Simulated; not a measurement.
# Ce3Pd3Mg3, PBE: a self-consistent calculation at fixed positions

Program: an electronic-structure code (development build), plane waves with its own PAW datasets. The cell is strained, with displaced atoms. It was generated, and needn't be a real material.

## Input

Lengths are in Å, energies in eV and positions fractional. Keys for the starting density, mixing and convergence are left out.

```yaml
crystal:
  lattice:
    - [3.759951, 6.598237, 0.001442]
    - [-3.735977, 6.584396, 0.019335]
    - [-0.00957, 0.006416, 4.018816]
  atoms:
    - { symbol: Ce, position: [0.613907, 0.407662, 0.476606] }
    - { symbol: Ce, position: [0.429087, 0.988204, 0.506353] }
    - { symbol: Ce, position: [0.998672, 0.606958, 0.511856] }
    - { symbol: Pd, position: [0.012068, 0.000851, 0.472497] }
    - { symbol: Mg, position: [0.235833, 0.75091, 0.024159] }
    - { symbol: Mg, position: [0.770956, 0.010749, 0.982562] }
    - { symbol: Mg, position: [0.014063, 0.216214, 0.982046] }
    - { symbol: Pd, position: [0.333364, 0.341646, 0.981794] }
    - { symbol: Pd, position: [0.676506, 0.669501, 0.017379] }
kpoints:
  mp_grid: { grid: [3, 3, 5], shift: [0.0, 0.0, 0.5] }
magnetization:
  spin_polarized: false
scf:
  occupations: { method: fermi_dirac }
  lower_state_search: "off"
hamiltonian:
  pseudopotentials: { kind: paw }
  xc: pbe
basis:
  ecutwfc: 420
```

## Result

- Free energy: -46421.4707 eV per cell, -5157.9412 eV per atom (its zero depends on the PAW datasets)
- Energy extrapolated to zero smearing: -46421.1095 eV per cell
- Valence electrons: 120
- k-points at the start of the run: 23
- Spin: not polarised

Electrons near each atom are the smooth valence density's integral over a sphere (radii in Å: Ce 1.40, Pd 1.40, Mg 1.40). The spheres may overlap, only waves up to 11 Å⁻¹ are summed, and the values aren't ionic charges.

| Atom | Electrons |
|---|---|
| Ce 1 | 9.35 |
| Ce 2 | 9.34 |
| Ce 3 | 9.36 |
| Pd 4 | 17.48 |
| Mg 5 | 9.14 |
| Mg 6 | 9.13 |
| Mg 7 | 9.14 |
| Pd 8 | 17.30 |
| Pd 9 | 17.37 |

Long-wave Fourier components of the smooth valence density, as its integral over the cell times exp(-iG·r), in electrons:

| h k l | d, Å | Re | Im |
|---|---|---|---|
| 1 1 0 | 6.591 | 5.24 | 0.29 |
| 1 0 0 | 6.526 | 5.63 | 0.63 |
| 0 1 0 | 6.506 | 4.64 | 1.51 |
| 0 0 1 | 4.019 | 17.7 | -2.02 |
| 2 1 0 | 3.797 | 29.1 | -3.93 |
| 1 2 0 | 3.785 | 25.2 | -3.56 |
| 1 -1 0 | 3.748 | 26.6 | 1.48 |
| 1 1 1 | 3.436 | -14.9 | -1.78 |
| 0 1 1 | 3.428 | -9.57 | -1.47 |
| 1 1 -1 | 3.426 | -9.32 | 6.80 |
| 1 0 -1 | 3.426 | -13.1 | 0.07 |
| 1 0 1 | 3.418 | -10.9 | -1.23 |
| 0 1 -1 | 3.410 | -17.0 | 0.08 |
| 2 2 0 | 3.296 | 2.88 | -0.18 |

This state isn't known to be the ground state.
